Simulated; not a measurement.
# FeIn2S4, r2SCANh: a self-consistent calculation at fixed positions

Program: an electronic-structure code (development build), plane waves with its own PAW datasets. The cell is a known structure type with other elements put in, at an estimated volume. It was generated, and needn't be a real material.

## Input

Lengths are in Å, energies in eV and positions fractional. Keys for the starting density, mixing and convergence are left out.

```yaml
crystal:
  lattice:
    - [3.766468, 0.0, 0.0]
    - [-1.883234, 3.26186, 0.0]
    - [0.0, 0.0, 12.427077]
  atoms:
    - { symbol: Fe, position: [0.0, 0.0, 0.5] }
    - { symbol: In, position: [0.3333, 0.6667, 0.2092] }
    - { symbol: In, position: [0.6667, 0.3333, 0.7908] }
    - { symbol: S, position: [0.3333, 0.6667, 0.8694] }
    - { symbol: S, position: [0.6667, 0.3333, 0.1306] }
    - { symbol: S, position: [0.3333, 0.6667, 0.3927] }
    - { symbol: S, position: [0.6667, 0.3333, 0.6073] }
kpoints:
  mp_grid: { grid: [3, 3, 1], shift: [0, 0, 0] }
magnetization:
  spin_polarized: false
scf:
  occupations: { method: cold, width: 0.0788 }
hamiltonian:
  pseudopotentials: { kind: paw }
  xc: r2scanh
basis:
  ecutwfc: 500
```

## Result

The hybrid ran on the mesh above. Its free energy and density were then corrected to a 6×6×2 mesh, by adding the change that an r2SCAN run showed between the two meshes.

- Free energy: -19333.9139 eV per cell, -2761.9877 eV per atom (its zero depends on the PAW datasets)
- Valence electrons: 66
- k-points at the start of the run: 4
- Spin: not polarised

Electrons near each atom are the smooth valence density's integral over a sphere (radii in Å: Fe 1.40, In 1.40, S 1.32). The spheres may overlap, only waves up to 11 Å⁻¹ are summed, and the values aren't ionic charges.

| Atom | Electrons |
|---|---|
| Fe 1 | 15.22 |
| In 2 | 11.79 |
| In 3 | 11.79 |
| S 4 | 5.54 |
| S 5 | 5.54 |
| S 6 | 5.43 |
| S 7 | 5.43 |

Long-wave Fourier components of the smooth valence density, as the integral over the cell of the density times exp(-iG·r), in electrons:

| h k l | d, Å | Re | Im |
|---|---|---|---|
| 0 0 1 | 12.427 | -10.5 | 0.00 |
| 0 0 2 | 6.213 | -3.11 | 0.00 |
| 0 0 3 | 4.142 | -28.6 | 0.00 |
| 1 0 0 | 3.262 | -2.27 | 0.00 |
| 0 1 0 | 3.262 | -2.27 | 0.00 |
| 1 -1 0 | 3.262 | -2.29 | 0.00 |
| 0 1 1 | 3.155 | -0.93 | 0.00 |
| 0 1 -1 | 3.155 | -26.0 | 0.00 |
| 1 0 1 | 3.155 | -26.0 | 0.00 |
| 1 0 -1 | 3.155 | -0.93 | 0.00 |
| 1 -1 1 | 3.155 | -0.94 | 0.00 |
| 1 -1 -1 | 3.155 | -26.0 | 0.00 |
| 0 0 4 | 3.107 | 8.92 | 0.00 |
| 0 1 2 | 2.888 | 15.0 | 0.00 |

This state isn't known to be the ground state. Spin polarisation was switched off, and a magnetic state may lie much lower.
